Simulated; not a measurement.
# Pb2Sb2O4Cl2, r2SCAN: a self-consistent calculation at fixed positions

Program: an electronic-structure code (development build), plane waves with its own PAW datasets. The cell is strained, with displaced atoms. It was generated, and needn't be a real material.

## Input

Lengths are in Å, energies in eV and positions fractional. Keys for the starting density, mixing and convergence are left out.

```yaml
crystal:
  lattice:
    - [5.590712, 0.001774, 0.001145]
    - [2.793417, -6.108477, 0.00025]
    - [-0.001114, -0.000287, -5.431266]
  atoms:
    - { symbol: Pb, position: [0.376607, 0.205461, 0.748466] }
    - { symbol: Pb, position: [0.576053, 0.793082, 0.264543] }
    - { symbol: Sb, position: [0.096005, 0.858187, 0.740412] }
    - { symbol: Sb, position: [0.947501, 0.115019, 0.259407] }
    - { symbol: O, position: [0.172863, 0.020874, 0.989805] }
    - { symbol: O, position: [0.798423, 0.016541, 0.47268] }
    - { symbol: O, position: [0.779817, 0.060319, 0.013166] }
    - { symbol: O, position: [0.260152, 0.01258, 0.506528] }
    - { symbol: Cl, position: [0.778259, 0.512774, 0.755401] }
    - { symbol: Cl, position: [0.291022, 0.491049, 0.279834] }
kpoints:
  mp_grid: { grid: [4, 3, 4], shift: [0.5, 0.5, 0.5] }
magnetization:
  spin_polarized: false
scf:
  occupations: { method: methfessel_paxton, width: 0.0742 }
  lower_state_search: "off"
hamiltonian:
  pseudopotentials: { kind: paw }
  xc: r2scan
basis:
  ecutwfc: 500
```

## Result

- Free energy: -41279.1141 eV per cell, -4127.9114 eV per atom (its zero depends on the PAW datasets)
- Energy extrapolated to zero smearing: -41279.1141 eV per cell
- Valence electrons: 96
- k-points at the start of the run: 24
- Spin: not polarised

Electrons near each atom are the smooth valence density's integral over a sphere (radii in Å: Pb 1.40, Sb 1.40, O 0.95, Cl 1.28). The spheres may overlap, only waves up to 11 Å⁻¹ are summed, and the values aren't ionic charges.

| Atom | Electrons |
|---|---|
| Pb 1 | 11.93 |
| Pb 2 | 11.86 |
| Sb 3 | 13.36 |
| Sb 4 | 14.88 |
| O 5 | 5.97 |
| O 6 | 5.96 |
| O 7 | 5.90 |
| O 8 | 5.88 |
| Cl 9 | 6.19 |
| Cl 10 | 6.20 |

Long-wave Fourier components of the smooth valence density, as its integral over the cell times exp(-iG·r), in electrons:

| h k l | d, Å | Re | Im |
|---|---|---|---|
| 0 1 0 | 6.109 | 33.6 | -2.39 |
| 0 0 1 | 5.431 | -3.32 | -0.78 |
| 1 0 0 | 5.085 | 8.34 | -4.88 |
| 1 1 0 | 5.083 | 11.7 | -4.57 |
| 0 1 1 | 4.059 | 1.21 | -4.43 |
| 0 1 -1 | 4.059 | -2.44 | -0.39 |
| 1 0 -1 | 3.713 | -10.6 | -0.26 |
| 1 1 -1 | 3.712 | 10.0 | 3.50 |
| 1 0 1 | 3.711 | 14.5 | 3.47 |
| 1 1 1 | 3.711 | -5.18 | -4.24 |
| 1 -1 0 | 3.293 | 14.4 | 0.28 |
| 1 2 0 | 3.291 | 20.5 | -1.34 |
| 0 2 0 | 3.055 | 9.89 | -6.47 |
| 1 -1 -1 | 2.816 | -36.3 | 2.45 |

This state isn't known to be the ground state.
